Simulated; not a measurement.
# Na2GaCuS4, r2SCAN +U: a self-consistent calculation at fixed positions

Program: an electronic-structure code (development build), plane waves with its own PAW datasets. The cell is a known structure type with other elements put in, at an estimated volume. It was generated, and needn't be a real material.

## Input

Lengths are in Å, energies in eV and positions fractional. Keys for the starting density, mixing and convergence are left out.

```yaml
crystal:
  lattice:
    - [0.0, 5.5546889, 0.0]
    - [5.5546889, 0.0, 0.0]
    - [2.77734395, 2.77734395, -5.48326887]
  atoms:
    - { symbol: Na, position: [0.75, 0.25, 0.5] }
    - { symbol: Na, position: [0.25, 0.75, 0.5] }
    - { symbol: Ga, position: [0.0, 0.0, 0.0] }
    - { symbol: Cu, position: [0.5, 0.5, 0.0] }
    - { symbol: S, position: [0.62745, 0.62745, 0.25288] }
    - { symbol: S, position: [0.37255, 0.88033, 0.74712] }
    - { symbol: S, position: [0.11967, 0.11967, 0.25288] }
    - { symbol: S, position: [0.88033, 0.37255, 0.74712] }
kpoints:
  mp_grid: { grid: [4, 4, 4], shift: [0.0, 0.0, 0.5] }
magnetization:
  spin_polarized: true
scf:
  occupations: { method: fermi_dirac, width: 0.0306 }
hamiltonian:
  pseudopotentials: { kind: paw }
  xc: r2scan
  hubbard:
    projectors: all-electron-ortho-atomic
    sites: [{ species: Cu, l: d, u_eff: 6.26 }]
basis:
  ecutwfc: 500
```

## Result

- Free energy: -17024.1570 eV per cell, -2128.0196 eV per atom (its zero depends on the PAW datasets)
- Energy extrapolated to zero smearing: -17024.1511 eV per cell
- Valence electrons: 74
- k-points at the start of the run: 11
- Spin: collinear
- Total spin moment of the cell: about -2.0 μB

Electrons near each atom are the smooth valence density's integral over a sphere (radii in Å: Na 1.40, Ga 1.40, Cu 1.40, S 1.32). The spheres may overlap, only waves up to 11 Å⁻¹ are summed, and the values aren't ionic charges. The spin moments are the program's own, from other spheres that don't overlap.

| Atom | Electrons | Spin moment, μB |
|---|---|---|
| Na 1 | 8.78 | -0.01 |
| Na 2 | 8.78 | -0.01 |
| Ga 3 | 12.02 | 0.01 |
| Cu 4 | 18.39 | -0.22 |
| S 5 | 5.30 | -0.30 |
| S 6 | 5.30 | -0.30 |
| S 7 | 5.30 | -0.30 |
| S 8 | 5.30 | -0.30 |

Eigenvalues of the Hubbard occupation matrices (spin up; spin down):

- Cu 4 3d: 0.91 0.95 0.95 0.99 0.99; 0.99 0.99 0.99 1.00 1.00

Long-wave Fourier components of the smooth valence density, as its integral over the cell times exp(-iG·r), in electrons:

| h k l | d, Å | Re | Im |
|---|---|---|---|
| 0 0 1 | 5.483 | 12.4 | 0.00 |
| 0 1 0 | 4.955 | -5.72 | 0.00 |
| 0 1 1 | 4.955 | -5.72 | 0.00 |
| 1 0 0 | 4.955 | -5.72 | 0.00 |
| 1 0 1 | 4.955 | -5.72 | 0.00 |
| 1 -1 0 | 3.928 | 11.4 | 0.00 |
| 1 1 1 | 3.928 | 11.4 | 0.00 |
| 1 1 2 | 3.193 | 37.9 | 11.7 |
| 1 -1 1 | 3.193 | 37.9 | -11.7 |
| 1 -1 -1 | 3.193 | 37.9 | 11.7 |
| 1 1 0 | 3.193 | 37.9 | -11.7 |
| 0 1 2 | 3.054 | -5.84 | 0.00 |
| 1 0 2 | 3.054 | -5.84 | 0.00 |
| 0 1 -1 | 3.054 | -5.84 | 0.00 |

This state isn't known to be the ground state.
